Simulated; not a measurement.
# NiFSc, PBE +U: a self-consistent calculation at fixed positions

Program: an electronic-structure code (development build), plane waves with its own PAW datasets. The cell is a known structure type with other elements put in, then strained and with its atoms displaced. It was generated, and needn't be a real material.

## Input

Lengths are in Å, energies in eV and positions fractional. Keys for the starting density, mixing and convergence are left out.

```yaml
crystal:
  lattice:
    - [2.080054, 3.685297, -0.026133]
    - [-2.003485, 3.64109, -0.025929]
    - [-0.000193, -0.028314, 3.762645]
  atoms:
    - { symbol: Ni, position: [0.697696, 0.649905, 0.009535], spin: 2.0 }
    - { symbol: F, position: [0.666064, 0.668481, 0.494737] }
    - { symbol: Sc, position: [0.011255, 0.992175, 0.504654] }
kpoints:
  mp_grid: { grid: [5, 5, 5], shift: [0.5, 0.0, 0.5] }
magnetization:
  spin_polarized: true
scf:
  occupations: { method: cold, width: 0.0159 }
hamiltonian:
  pseudopotentials: { kind: paw }
  xc: pbe
  hubbard:
    projectors: all-electron-ortho-atomic
    sites: [{ species: Ni, l: d, u_eff: 5.11 }]
    double_counting: amf
basis:
  ecutwfc: 420
```

## Result

- Free energy: -8783.7945 eV per cell, -2927.9315 eV per atom (its zero depends on the PAW datasets)
- Energy extrapolated to zero smearing: -8783.7945 eV per cell
- Valence electrons: 36
- k-points at the start of the run: 63
- Spin: collinear
- Total spin moment of the cell: about 0.3 μB

Electrons near each atom are the smooth valence density's integral over a sphere (radii in Å: Ni 1.38, F 0.96, Sc 1.40). The spheres may overlap, only waves up to 11 Å⁻¹ are summed, and the values aren't ionic charges. The spin moments are the program's own, from other spheres that don't overlap.

| Atom | Electrons | Spin moment, μB |
|---|---|---|
| Ni 1 | 17.72 | 0.72 |
| F 2 | 6.78 | -0.02 |
| Sc 3 | 9.31 | -0.20 |

Eigenvalues of the Hubbard occupation matrices (spin up; spin down):

- Ni 1 3d: 0.92 0.94 0.95 0.97 0.97; 0.12 0.94 0.95 0.97 0.98

Long-wave Fourier components of the smooth valence density, as its integral over the cell times exp(-iG·r), in electrons:

| h k l | d, Å | Re | Im |
|---|---|---|---|
| 0 0 1 | 3.762 | 1.94 | -0.87 |
| 1 1 0 | 3.662 | -4.12 | -17.2 |
| 1 0 0 | 3.599 | -0.41 | 18.3 |
| 0 1 0 | 3.534 | -4.25 | 17.0 |
| 1 1 -1 | 2.644 | -9.60 | -6.58 |
| 1 0 -1 | 2.610 | -7.95 | 7.51 |
| 1 1 1 | 2.605 | -11.0 | -5.16 |
| 1 0 1 | 2.591 | -6.16 | 8.44 |
| 0 1 -1 | 2.585 | -11.2 | 4.82 |
| 0 1 1 | 2.567 | -9.64 | 6.16 |
| 2 1 0 | 2.115 | 19.2 | -3.48 |
| 1 2 0 | 2.076 | 19.3 | 0.21 |
| 1 -1 0 | 2.041 | 18.5 | -3.59 |
| 0 0 2 | 1.881 | 17.5 | -1.18 |

This state isn't known to be the ground state.
